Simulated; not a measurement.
# W, r2SCAN: a self-consistent calculation at fixed positions

Program: an electronic-structure code (development build), plane waves with its own PAW datasets. The cell matches entry 9006498 of the Crystallography Open Database, at 1.022 times its volume per atom.

## Input

Lengths are in Å, energies in eV and positions fractional. Keys for the starting density, mixing and convergence are left out.

```yaml
crystal:
  lattice:
    - [-1.60817562, 1.60817562, 1.60817562]
    - [1.60817562, -1.60817562, 1.60817562]
    - [1.60817562, 1.60817562, -1.60817562]
  atoms:
    - { symbol: W, position: [0.0, 0.0, 0.0] }
kpoints:
  mp_grid: { grid: [8, 8, 8], shift: [0.0, 0.0, 0.0] }
magnetization:
  spin_polarized: false
scf:
  occupations: { method: fermi_dirac }
  lower_state_search: "off"
hamiltonian:
  pseudopotentials: { kind: paw }
  xc: r2scan
basis:
  ecutwfc: 500
```

## Result

- Free energy: -10397.2755 eV per cell, -10397.2755 eV per atom (its zero depends on the PAW datasets)
- Energy extrapolated to zero smearing: -10397.2726 eV per cell
- Valence electrons: 14
- k-points at the start of the run: 29
- Spin: not polarised

Electrons near each atom are the smooth valence density's integral over a sphere (radii in Å: W 1.40). The spheres may overlap, only waves up to 11 Å⁻¹ are summed, and the values aren't ionic charges.

| Atom | Electrons |
|---|---|
| W 1 | 12.53 |

Long-wave Fourier components of the smooth valence density, as its integral over the cell times exp(-iG·r), in electrons:

| h k l | d, Å | Re | Im |
|---|---|---|---|
| 0 0 1 | 2.274 | 4.91 | 0.00 |
| 0 1 0 | 2.274 | 4.91 | 0.00 |
| 0 1 -1 | 2.274 | 4.91 | 0.00 |
| 1 0 0 | 2.274 | 4.91 | 0.00 |
| 1 0 -1 | 2.274 | 4.91 | 0.00 |
| 1 -1 0 | 2.274 | 4.91 | 0.00 |
| 1 1 -1 | 1.608 | 2.23 | 0.00 |
| 1 -1 1 | 1.608 | 2.23 | 0.00 |
| 1 -1 -1 | 1.608 | 2.23 | 0.00 |
| 0 1 1 | 1.313 | 1.11 | 0.00 |
| 0 1 -2 | 1.313 | 1.11 | 0.00 |
| 0 2 -1 | 1.313 | 1.11 | 0.00 |
| 1 0 1 | 1.313 | 1.11 | 0.00 |
| 1 0 -2 | 1.313 | 1.11 | 0.00 |

This state isn't known to be the ground state.
